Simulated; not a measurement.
# Yb2Br6, PBE: a self-consistent calculation at fixed positions

Program: an electronic-structure code (development build), plane waves with its own PAW datasets. The cell is a known structure type with other elements put in, at an estimated volume. It was generated, and needn't be a real material.

## Input

Lengths are in Å, energies in eV and positions fractional. Keys for the starting density, mixing and convergence are left out.

```yaml
crystal:
  lattice:
    - [7.629633, 0.0, 0.0]
    - [-3.814817, 6.607459, 0.0]
    - [0.0, 0.0, 4.381353]
  atoms:
    - { symbol: Yb, position: [0.3333, 0.6667, 0.25] }
    - { symbol: Yb, position: [0.6666, 0.3333, 0.75] }
    - { symbol: Br, position: [0.375, 0.292, 0.25] }
    - { symbol: Br, position: [0.083, 0.375, 0.75] }
    - { symbol: Br, position: [0.708, 0.083, 0.25] }
    - { symbol: Br, position: [0.625, 0.708, 0.75] }
    - { symbol: Br, position: [0.917, 0.625, 0.25] }
    - { symbol: Br, position: [0.292, 0.917, 0.75] }
kpoints:
  mp_grid: { grid: [3, 3, 4], shift: [0.0, 0.0, 0.5] }
magnetization:
  spin_polarized: false
scf:
  occupations: { method: fermi_dirac }
  lower_state_search: "off"
hamiltonian:
  pseudopotentials: { kind: paw }
  xc: pbe
basis:
  ecutwfc: 420
```

## Result

- Free energy: -44300.9772 eV per cell, -5537.6221 eV per atom (its zero depends on the PAW datasets)
- Energy extrapolated to zero smearing: -44300.6951 eV per cell
- Valence electrons: 90
- k-points at the start of the run: 10
- Spin: not polarised

Electrons near each atom are the smooth valence density's integral over a sphere (radii in Å: Yb 1.40, Br 1.40). The spheres may overlap, only waves up to 11 Å⁻¹ are summed, and the values aren't ionic charges.

| Atom | Electrons |
|---|---|
| Yb 1 | 21.83 |
| Yb 2 | 21.83 |
| Br 3 | 6.07 |
| Br 4 | 6.08 |
| Br 5 | 6.08 |
| Br 6 | 6.07 |
| Br 7 | 6.08 |
| Br 8 | 6.08 |

Long-wave Fourier components of the smooth valence density, as the integral over the cell of the density times exp(-iG·r), in electrons:

| h k l | d, Å | Re | Im |
|---|---|---|---|
| 0 1 0 | 6.607 | -22.7 | 0.00 |
| 1 -1 0 | 6.607 | -22.7 | -0.01 |
| 1 0 0 | 6.607 | -22.7 | -0.01 |
| 1 -2 0 | 3.815 | 27.1 | 0.01 |
| 1 1 0 | 3.815 | 27.1 | 0.01 |
| 2 -1 0 | 3.815 | 27.1 | 0.02 |
| 0 1 1 | 3.651 | 25.4 | 0.00 |
| 0 1 -1 | 3.651 | -25.4 | 0.00 |
| 1 -1 1 | 3.651 | 25.4 | 0.01 |
| 1 -1 -1 | 3.651 | -25.4 | -0.01 |
| 1 0 1 | 3.651 | -25.4 | -0.01 |
| 1 0 -1 | 3.651 | 25.4 | 0.01 |
| 0 2 0 | 3.304 | -19.5 | 0.00 |
| 2 -2 0 | 3.304 | -19.5 | -0.01 |

This state isn't known to be the ground state.
